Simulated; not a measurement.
# O12Ti2Mo2Sr4, PBE +U: a self-consistent calculation at fixed positions

Program: an electronic-structure code (development build), plane waves with its own PAW datasets. The cell is a known structure type with other elements put in, at an estimated volume. It was generated, and needn't be a real material.

## Input

Lengths are in Å, energies in eV and positions fractional. Keys for the starting density, mixing and convergence are left out.

```yaml
crystal:
  lattice:
    - [0.0, 11.23524068, 0.0]
    - [5.61762034, 0.0, 0.0]
    - [2.80880967, 2.80880967, -3.9963005]
  atoms:
    - { symbol: O, position: [0.1213, 0.2426, 0.5148] }
    - { symbol: O, position: [0.6213, 0.2426, 0.5148] }
    - { symbol: O, position: [0.3787, 0.7574, 0.4852] }
    - { symbol: O, position: [0.8787, 0.7574, 0.4852] }
    - { symbol: Ti, position: [0.25, 0.5, 0.0], spin: 1.0 }
    - { symbol: Ti, position: [0.75, 0.5, 0.0], spin: -1.0 }
    - { symbol: Mo, position: [0.0, 0.0, 0.0], spin: 2.0 }
    - { symbol: Mo, position: [0.5, 0.0, 0.0], spin: -2.0 }
    - { symbol: Sr, position: [0.375, 0.25, 0.5] }
    - { symbol: Sr, position: [0.875, 0.25, 0.5] }
    - { symbol: Sr, position: [0.125, 0.75, 0.5] }
    - { symbol: Sr, position: [0.625, 0.75, 0.5] }
    - { symbol: O, position: [0.10935, 0.2689, 0.0] }
    - { symbol: O, position: [0.60935, 0.2689, 0.0] }
    - { symbol: O, position: [0.13445, 0.7813, 0.0] }
    - { symbol: O, position: [0.63445, 0.7813, 0.0] }
    - { symbol: O, position: [0.39065, 0.7311, 0.0] }
    - { symbol: O, position: [0.89065, 0.7311, 0.0] }
    - { symbol: O, position: [0.36555, 0.2187, 0.0] }
    - { symbol: O, position: [0.86555, 0.2187, 0.0] }
kpoints:
  mp_grid: { grid: [2, 4, 5], shift: [0.5, 0.5, 0.5] }
magnetization:
  spin_polarized: true
scf:
  occupations: { method: gaussian, width: 0.0538 }
hamiltonian:
  pseudopotentials: { kind: paw }
  xc: pbe
  hubbard:
    projectors: all-electron-ortho-atomic
    sites: [{ species: Ti, l: d, u: 5.75, j: 0.62 }]
basis:
  ecutwfc: 420
```

## Result

- Free energy: -35914.3040 eV per cell, -1795.7152 eV per atom (its zero depends on the PAW datasets)
- Energy extrapolated to zero smearing: -35914.3032 eV per cell
- Valence electrons: 164
- k-points at the start of the run: 20
- Spin: collinear
- Total spin moment of the cell: about 0.0 μB

Electrons near each atom are the smooth valence density's integral over a sphere (radii in Å: O 0.95, Ti 1.40, Mo 1.40, Sr 1.40). The spheres may overlap, only waves up to 11 Å⁻¹ are summed, and the values aren't ionic charges. The spin moments are the program's own, from other spheres that don't overlap.

| Atom | Electrons | Spin moment, μB |
|---|---|---|
| O 1 | 5.75 | -0.01 |
| O 2 | 5.75 | 0.01 |
| O 3 | 5.75 | -0.01 |
| O 4 | 5.75 | 0.01 |
| Ti 5 | 11.40 | 0.67 |
| Ti 6 | 11.40 | -0.67 |
| Mo 7 | 13.66 | 0.27 |
| Mo 8 | 13.66 | -0.27 |
| Sr 9 | 8.04 | 0.00 |
| Sr 10 | 8.04 | 0.00 |
| Sr 11 | 8.04 | 0.00 |
| Sr 12 | 8.04 | 0.00 |
| O 13 | 5.75 | -0.01 |
| O 14 | 5.75 | 0.01 |
| O 15 | 5.76 | 0.00 |
| O 16 | 5.76 | 0.00 |
| O 17 | 5.75 | -0.01 |
| O 18 | 5.75 | 0.01 |
| O 19 | 5.76 | -0.02 |
| O 20 | 5.76 | 0.02 |

Long-wave Fourier components of the smooth valence density, as its integral over the cell times exp(-iG·r), in electrons:

| h k l | d, Å | Re | Im |
|---|---|---|---|
| 0 1 0 | 4.596 | 4.87 | 0.00 |
| 2 0 0 | 4.596 | 4.86 | 0.00 |
| 0 1 1 | 4.596 | 4.87 | 0.00 |
| 2 0 1 | 4.596 | 4.86 | 0.00 |
| 0 0 1 | 3.996 | 32.7 | 0.00 |
| 2 -1 0 | 3.972 | 31.5 | 0.00 |
| 2 1 1 | 3.972 | 31.5 | 0.00 |
| 2 1 0 | 2.817 | 26.8 | 0.00 |
| 2 -1 1 | 2.817 | 26.9 | 0.00 |
| 2 -1 -1 | 2.817 | 26.9 | 0.00 |
| 2 1 2 | 2.817 | 26.8 | 0.00 |
| 0 2 1 | 2.809 | 29.3 | 0.00 |
| 4 0 1 | 2.809 | 29.4 | 0.00 |
| 0 1 -1 | 2.407 | -1.13 | 0.00 |

This state isn't known to be the ground state.
